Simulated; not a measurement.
# Fe2Cl2O2, PBE: a self-consistent calculation at fixed positions

Program: an electronic-structure code (development build), plane waves with its own PAW datasets. The cell is disordered. It was generated, and needn't be a real material.

## Input

Lengths are in Å, energies in eV and positions fractional. Keys for the starting density, mixing and convergence are left out.

```yaml
crystal:
  lattice:
    - [4.352748, 0.279323, 0.792947]
    - [0.87268, 4.829483, -0.360464]
    - [-0.428192, -0.763181, 5.447848]
  atoms:
    - { symbol: Fe, position: [0.818087, 0.143092, 0.287603] }
    - { symbol: Fe, position: [0.02406, 0.347581, 0.816271] }
    - { symbol: Cl, position: [0.434705, 0.870558, 0.950079] }
    - { symbol: Cl, position: [0.407878, 0.823945, 0.461611] }
    - { symbol: O, position: [0.910239, 0.837319, 0.683815] }
    - { symbol: O, position: [0.019335, 0.602567, 0.291459] }
kpoints:
  mp_grid: { grid: [4, 4, 4], shift: [0.0, 0.0, 0.5] }
magnetization:
  spin_polarized: false
scf:
  occupations: { method: gaussian, width: 0.0224 }
  lower_state_search: "off"
hamiltonian:
  pseudopotentials: { kind: paw }
  xc: pbe
basis:
  ecutwfc: 420
```

## Result

- Free energy: -12239.4746 eV per cell, -2039.9124 eV per atom (its zero depends on the PAW datasets)
- Energy extrapolated to zero smearing: -12239.4715 eV per cell
- Valence electrons: 58
- k-points at the start of the run: 32
- Spin: not polarised

Electrons near each atom are the smooth valence density's integral over a sphere (radii in Å: Fe 1.40, Cl 1.28, O 0.95). The spheres may overlap, only waves up to 11 Å⁻¹ are summed, and the values aren't ionic charges.

| Atom | Electrons |
|---|---|
| Fe 1 | 14.69 |
| Fe 2 | 14.69 |
| Cl 3 | 6.02 |
| Cl 4 | 5.98 |
| O 5 | 5.25 |
| O 6 | 5.25 |

Long-wave Fourier components of the smooth valence density, as its integral over the cell times exp(-iG·r), in electrons:

| h k l | d, Å | Re | Im |
|---|---|---|---|
| 0 0 1 | 5.321 | -1.28 | -0.74 |
| 0 1 0 | 4.645 | 5.07 | -5.52 |
| 1 0 0 | 4.274 | 19.4 | 7.48 |
| 0 1 -1 | 4.033 | -2.65 | 2.50 |
| 1 1 0 | 3.631 | -1.12 | -6.12 |
| 1 0 1 | 3.603 | 10.2 | 1.24 |
| 0 1 1 | 3.133 | -4.65 | -11.6 |
| 1 0 -1 | 3.114 | -8.41 | -8.12 |
| 1 1 -1 | 3.100 | -15.9 | 9.19 |
| 1 1 1 | 2.907 | 2.88 | -21.1 |
| 1 -1 0 | 2.814 | -15.3 | 18.5 |
| 1 -1 1 | 2.791 | -1.29 | 9.49 |
| 0 0 2 | 2.660 | -17.8 | 14.5 |
| 0 1 -2 | 2.606 | -6.86 | 15.3 |

This state isn't known to be the ground state.
